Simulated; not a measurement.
# ReCrAl2, r2SCAN +U: a self-consistent calculation at fixed positions

Program: an electronic-structure code (development build), plane waves with its own PAW datasets. The cell is a known structure type with other elements put in, at an estimated volume. It was generated, and needn't be a real material.

## Input

Lengths are in Å, energies in eV and positions fractional. Keys for the starting density, mixing and convergence are left out.

```yaml
crystal:
  lattice:
    - [3.262461, 0.0, 0.0]
    - [-1.63123, 2.825376, 0.0]
    - [0.0, -1.883581, 5.840725]
  atoms:
    - { symbol: Re, position: [0.1481, 0.2962, 0.4443] }
    - { symbol: Cr, position: [0.0, 0.0, 0.0] }
    - { symbol: Al, position: [0.2657, 0.5314, 0.7971] }
    - { symbol: Al, position: [0.7425, 0.485, 0.2275] }
kpoints:
  mp_grid: { grid: [6, 7, 3], shift: [0.5, 0.5, 0.0] }
magnetization:
  spin_polarized: false
scf:
  occupations: { method: fermi_dirac }
  lower_state_search: "off"
hamiltonian:
  pseudopotentials: { kind: paw }
  xc: r2scan
  hubbard:
    projectors: atomic
    sites:
      - { species: Cr, l: d, u_eff: 6.12 }
      - { species: Re, l: d, u_eff: 2.7 }
basis:
  ecutwfc: 500
```

## Result

- Free energy: -15328.9219 eV per cell, -3832.2305 eV per atom (its zero depends on the PAW datasets)
- Energy extrapolated to zero smearing: -15328.8841 eV per cell
- Valence electrons: 35
- k-points at the start of the run: 63
- Spin: not polarised

Electrons near each atom are the smooth valence density's integral over a sphere (radii in Å: Re 1.40, Cr 1.40, Al 1.40). The spheres may overlap, only waves up to 11 Å⁻¹ are summed, and the values aren't ionic charges.

| Atom | Electrons |
|---|---|
| Re 1 | 14.33 |
| Cr 2 | 14.21 |
| Al 3 | 3.38 |
| Al 4 | 3.64 |

Eigenvalues of the Hubbard occupation matrices (for one spin):

- Re 1 5d: 0.70 0.71 0.85 0.90 0.91
- Cr 2 3d: 0.24 0.25 0.88 0.95 0.96

Long-wave Fourier components of the smooth valence density, as its integral over the cell times exp(-iG·r), in electrons:

| h k l | d, Å | Re | Im |
|---|---|---|---|
| 0 0 1 | 5.841 | 1.30 | -4.48 |
| 0 0 2 | 2.920 | 14.5 | 5.35 |
| 1 -1 0 | 2.789 | 13.6 | 6.17 |
| 0 1 -1 | 2.789 | 13.6 | 6.16 |
| 1 0 0 | 2.789 | 13.6 | -6.17 |
| 1 0 -1 | 2.689 | 6.05 | 7.06 |
| 1 -1 1 | 2.689 | 6.05 | -7.06 |
| 0 1 0 | 2.689 | 6.06 | -7.06 |
| 0 1 -2 | 2.374 | 2.91 | -3.32 |
| 1 0 1 | 2.374 | 2.91 | 3.32 |
| 1 -1 -1 | 2.374 | 2.91 | -3.32 |
| 1 -1 2 | 2.200 | 6.98 | 5.40 |
| 0 1 1 | 2.200 | 6.98 | 5.40 |
| 1 0 -2 | 2.200 | 6.98 | -5.40 |

This state isn't known to be the ground state.
